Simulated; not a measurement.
# Pr2Fe4, r2SCAN +U: a self-consistent calculation at fixed positions

Program: an electronic-structure code (development build), plane waves with its own PAW datasets. The cell matches entry 1523021 of the Crystallography Open Database, at 1.015 times its volume per atom.

## Input

Lengths are in Å, energies in eV and positions fractional. Keys for the starting density, mixing and convergence are left out.

```yaml
crystal:
  lattice:
    - [0.0, 3.87461215, 3.87461215]
    - [3.87461215, 0.0, 3.87461215]
    - [3.87461215, 3.87461215, 0.0]
  atoms:
    - { symbol: Pr, position: [0.0, 0.0, 0.0] }
    - { symbol: Pr, position: [0.25, 0.25, 0.25] }
    - { symbol: Fe, position: [0.625, 0.625, 0.625] }
    - { symbol: Fe, position: [0.125, 0.625, 0.625] }
    - { symbol: Fe, position: [0.625, 0.625, 0.125] }
    - { symbol: Fe, position: [0.625, 0.125, 0.625] }
kpoints:
  mp_grid: { grid: [4, 4, 4], shift: [0.0, 0.0, 0.0] }
magnetization:
  spin_polarized: true
scf:
  occupations: { method: fermi_dirac }
hamiltonian:
  pseudopotentials: { kind: paw }
  xc: r2scan
  hubbard:
    projectors: all-electron-ortho-atomic
    sites:
      - { species: Fe, l: d, u_eff: 6.72 }
      - { species: Pr, l: f, u_eff: 7.09 }
basis:
  ecutwfc: 500
```

## Result

- Free energy: -31829.0729 eV per cell, -5304.8455 eV per atom (its zero depends on the PAW datasets)
- Energy extrapolated to zero smearing: -31829.0020 eV per cell
- Valence electrons: 90
- k-points at the start of the run: 36 (the crystal's symmetry wasn't imposed)
- Spin: collinear
- Total spin moment of the cell: about 5.9 μB

Electrons near each atom are the smooth valence density's integral over a sphere (radii in Å: Pr 1.40, Fe 1.40). The spheres may overlap, only waves up to 11 Å⁻¹ are summed, and the values aren't ionic charges. The spin moments are the program's own, from other spheres that don't overlap.

| Atom | Electrons | Spin moment, μB |
|---|---|---|
| Pr 1 | 10.49 | 2.33 |
| Pr 2 | 10.49 | 2.33 |
| Fe 3 | 15.43 | 3.01 |
| Fe 4 | 15.46 | -2.83 |
| Fe 5 | 15.45 | -2.85 |
| Fe 6 | 15.43 | 3.01 |

Long-wave Fourier components of the smooth valence density, as its integral over the cell times exp(-iG·r), in electrons:

| h k l | d, Å | Re | Im |
|---|---|---|---|
| 0 0 1 | 4.474 | -10.7 | 10.7 |
| 0 1 0 | 4.474 | -10.7 | 10.7 |
| 1 0 0 | 4.474 | -10.7 | 10.7 |
| 1 1 1 | 4.474 | -10.7 | -10.7 |
| 1 0 1 | 3.875 | 0.00 | 0.03 |
| 0 1 -1 | 2.740 | 9.62 | 0.00 |
| 1 0 -1 | 2.740 | 9.57 | 0.00 |
| 1 1 2 | 2.740 | 9.61 | 0.00 |
| 1 2 1 | 2.740 | 9.61 | 0.00 |
| 1 -1 0 | 2.740 | 9.61 | 0.00 |
| 2 1 1 | 2.740 | 9.58 | 0.00 |
| 0 1 2 | 2.337 | 17.3 | 17.3 |
| 0 2 1 | 2.337 | 17.3 | 17.3 |
| 1 0 2 | 2.337 | 17.3 | 17.3 |

This state isn't known to be the ground state. An open f shell has many self-consistent states, and a run often ends in a higher one.
